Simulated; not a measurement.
# Cs2Au2Br4, r2SCAN: a self-consistent calculation at fixed positions

Program: an electronic-structure code (development build), plane waves with its own PAW datasets. The cell is a known structure type with other elements put in, then strained and with its atoms displaced. It was generated, and needn't be a real material.

## Input

Lengths are in Å, energies in eV and positions fractional. Keys for the starting density, mixing and convergence are left out.

```yaml
crystal:
  lattice:
    - [0.001662, 4.673318, -0.035105]
    - [9.722594, -2.333045, 0.208463]
    - [-0.114137, 0.045629, -6.059324]
  atoms:
    - { symbol: Cs, position: [0.61405, 0.165369, 0.780103] }
    - { symbol: Cs, position: [0.408917, 0.838529, 0.301125] }
    - { symbol: Au, position: [0.190907, 0.435006, 0.241044] }
    - { symbol: Au, position: [0.783747, 0.600822, 0.809047] }
    - { symbol: Br, position: [0.953285, 0.880877, 0.759517] }
    - { symbol: Br, position: [0.023974, 0.115527, 0.240517] }
    - { symbol: Br, position: [0.22485, 0.424991, 0.707627] }
    - { symbol: Br, position: [0.803747, 0.54599, 0.239457] }
kpoints:
  mp_grid: { grid: [4, 2, 3], shift: [0.5, 0.5, 0.0] }
magnetization:
  spin_polarized: false
scf:
  occupations: { method: gaussian, width: 0.0642 }
  lower_state_search: "off"
hamiltonian:
  pseudopotentials: { kind: paw }
  xc: r2scan
basis:
  ecutwfc: 500
```

## Result

- Free energy: -48877.3812 eV per cell, -6109.6726 eV per atom (its zero depends on the PAW datasets)
- Energy extrapolated to zero smearing: -48877.3812 eV per cell
- Valence electrons: 84
- k-points at the start of the run: 12
- Spin: not polarised

Electrons near each atom are the smooth valence density's integral over a sphere (radii in Å: Cs 1.40, Au 1.40, Br 1.40). The spheres may overlap, only waves up to 11 Å⁻¹ are summed, and the values aren't ionic charges.

| Atom | Electrons |
|---|---|
| Cs 1 | 6.69 |
| Cs 2 | 6.68 |
| Au 3 | 17.79 |
| Au 4 | 17.64 |
| Br 5 | 6.08 |
| Br 6 | 6.08 |
| Br 7 | 6.06 |
| Br 8 | 6.24 |

Long-wave Fourier components of the smooth valence density, as its integral over the cell times exp(-iG·r), in electrons:

| h k l | d, Å | Re | Im |
|---|---|---|---|
| 0 1 0 | 9.718 | -25.2 | 2.39 |
| 0 0 1 | 6.055 | 5.72 | -1.03 |
| 0 1 -1 | 5.230 | 4.19 | -1.67 |
| 0 1 1 | 5.053 | -13.3 | 4.14 |
| 0 2 0 | 4.859 | 18.2 | -2.11 |
| 1 0 0 | 4.545 | 12.1 | 1.70 |
| 1 -1 0 | 4.542 | 6.67 | 2.31 |
| 0 2 -1 | 3.863 | -14.5 | -0.10 |
| 1 1 0 | 3.792 | -19.3 | 1.01 |
| 1 -2 0 | 3.788 | -20.7 | -4.50 |
| 0 2 1 | 3.721 | 18.1 | -14.1 |
| 1 -1 1 | 3.675 | 27.2 | 0.23 |
| 1 0 1 | 3.645 | -22.0 | 3.69 |
| 1 0 -1 | 3.625 | 26.3 | 9.44 |

This state isn't known to be the ground state.
